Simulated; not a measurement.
# GeBaGaH, a composed functional: a self-consistent calculation at fixed positions

Program: an electronic-structure code (development build), plane waves with its own PAW datasets. The cell is strained, with displaced atoms. It was generated, and needn't be a real material.

## Input

Lengths are in Å, energies in eV and positions fractional. Keys for the starting density, mixing and convergence are left out.

```yaml
crystal:
  lattice:
    - [2.163517, 3.750026, 0.013185]
    - [-2.19006, 3.765351, 0.019319]
    - [-0.007345, 0.022468, 5.212501]
  atoms:
    - { symbol: Ge, position: [0.321557, 0.336328, 0.458335] }
    - { symbol: Ba, position: [0.022282, 0.990753, 0.00422] }
    - { symbol: Ga, position: [0.676902, 0.631541, 0.547876] }
    - { symbol: H, position: [0.646012, 0.687553, 0.890872] }
kpoints:
  mp_grid: { grid: [3, 3, 2], shift: [0, 0, 0] }
magnetization:
  spin_polarized: false
scf:
  occupations: { method: fermi_dirac, width: 0.0106 }
hamiltonian:
  pseudopotentials: { kind: paw }
  xc:
    exchange: pbe
    correlation: pbe
    exx: { coeff: 0.354, omega: 0.229 }
basis:
  ecutwfc: 420
```

## Result

The hybrid ran on the mesh above. Its free energy and density were then corrected to a 5×5×4 mesh, by adding the change that a PBE run showed between the two meshes.

- Free energy: -14054.3837 eV per cell, -3513.5959 eV per atom (its zero depends on the PAW datasets)
- Valence electrons: 38
- k-points at the start of the run: 10
- Spin: not polarised

Electrons near each atom are the smooth valence density's integral over a sphere (radii in Å: Ge 1.40, Ba 1.40, Ga 1.40, H 0.66). The spheres may overlap, only waves up to 11 Å⁻¹ are summed, and the values aren't ionic charges.

| Atom | Electrons |
|---|---|
| Ge 1 | 12.99 |
| Ba 2 | 7.36 |
| Ga 3 | 12.07 |
| H 4 | 0.68 |

Long-wave Fourier components of the smooth valence density, as its integral over the cell times exp(-iG·r), in electrons:

| h k l | d, Å | Re | Im |
|---|---|---|---|
| 0 0 1 | 5.212 | -15.2 | 0.57 |
| 0 1 0 | 3.779 | -8.01 | -0.89 |
| 1 1 0 | 3.757 | -5.28 | -1.36 |
| 1 0 0 | 3.756 | -5.03 | -0.84 |
| 0 1 1 | 3.069 | 9.50 | 1.63 |
| 1 1 1 | 3.061 | 16.7 | -0.46 |
| 1 0 1 | 3.050 | 5.96 | 0.20 |
| 0 1 -1 | 3.050 | 18.7 | 3.19 |
| 1 0 -1 | 3.044 | 16.2 | 1.14 |
| 1 1 -1 | 3.036 | 6.39 | -0.65 |
| 0 0 2 | 2.606 | 17.1 | 0.20 |
| 1 2 0 | 2.178 | 16.6 | 2.90 |
| 1 -1 0 | 2.177 | 16.7 | -1.50 |
| 2 1 0 | 2.165 | 16.8 | 1.43 |

This state isn't known to be the ground state.
